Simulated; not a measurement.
# O8TeSe3, r2SCAN: a self-consistent calculation at fixed positions

Program: an electronic-structure code (development build), plane waves with its own PAW datasets. The cell is a crystal's, with a point defect. It was generated, and needn't be a real material.

## Input

Lengths are in Å, energies in eV and positions fractional. Keys for the starting density, mixing and convergence are left out.

```yaml
crystal:
  lattice:
    - [5.079999, 0.010628, -0.008144]
    - [0.009367, 4.45489, 0.011918]
    - [-0.012092, 0.020078, 7.513104]
  atoms:
    - { symbol: O, position: [0.249914, 0.157451, 0.841307] }
    - { symbol: O, position: [0.752558, 0.837615, 0.344788] }
    - { symbol: O, position: [0.759586, 0.148116, 0.846708] }
    - { symbol: O, position: [0.258344, 0.859462, 0.339797] }
    - { symbol: O, position: [0.51816, 0.624817, 0.968257] }
    - { symbol: O, position: [0.490485, 0.378467, 0.462778] }
    - { symbol: O, position: [0.000419, 0.745412, 0.673043] }
    - { symbol: O, position: [0.98472, 0.258718, 0.167218] }
    - { symbol: Te, position: [0.497833, 0.250815, 0.007263] }
    - { symbol: Se, position: [0.493283, 0.751966, 0.505265] }
    - { symbol: Se, position: [0.005618, 0.124908, 0.386472] }
    - { symbol: Se, position: [0.004128, 0.887634, 0.883443] }
kpoints:
  mp_grid: { grid: [4, 4, 3], shift: [0.5, 0.5, 0.0] }
magnetization:
  spin_polarized: false
scf:
  occupations: { method: methfessel_paxton, width: 0.2903 }
  lower_state_search: "off"
hamiltonian:
  pseudopotentials: { kind: paw }
  xc: r2scan
basis:
  ecutwfc: 500
```

## Result

- Free energy: -27965.0477 eV per cell, -2330.4206 eV per atom (its zero depends on the PAW datasets)
- Energy extrapolated to zero smearing: -27965.0477 eV per cell
- Valence electrons: 112
- k-points at the start of the run: 24
- Spin: not polarised

Electrons near each atom are the smooth valence density's integral over a sphere (radii in Å: O 0.95, Te 1.40, Se 1.40). The spheres may overlap, only waves up to 11 Å⁻¹ are summed, and the values aren't ionic charges.

| Atom | Electrons |
|---|---|
| O 1 | 5.92 |
| O 2 | 5.72 |
| O 3 | 5.93 |
| O 4 | 5.80 |
| O 5 | 5.88 |
| O 6 | 5.70 |
| O 7 | 5.71 |
| O 8 | 5.67 |
| Te 9 | 15.40 |
| Se 10 | 16.11 |
| Se 11 | 15.90 |
| Se 12 | 16.44 |

Long-wave Fourier components of the smooth valence density, as its integral over the cell times exp(-iG·r), in electrons:

| h k l | d, Å | Re | Im |
|---|---|---|---|
| 0 0 1 | 7.513 | -0.22 | -0.09 |
| 1 0 0 | 5.080 | 0.87 | -0.72 |
| 0 1 0 | 4.455 | 22.9 | 0.21 |
| 1 0 -1 | 4.215 | 0.91 | 0.55 |
| 1 0 1 | 4.202 | 1.39 | 2.64 |
| 0 1 1 | 3.841 | -8.28 | -16.8 |
| 0 1 -1 | 3.823 | 8.67 | -18.2 |
| 0 0 2 | 3.756 | 21.5 | 35.5 |
| 1 1 0 | 3.356 | 22.3 | -3.29 |
| 1 -1 0 | 3.342 | 23.1 | 1.25 |
| 1 1 1 | 3.067 | -15.0 | 21.0 |
| 1 1 -1 | 3.062 | 16.3 | 19.6 |
| 1 -1 -1 | 3.061 | -14.1 | -21.3 |
| 1 -1 1 | 3.047 | 15.0 | -19.8 |

This state isn't known to be the ground state.
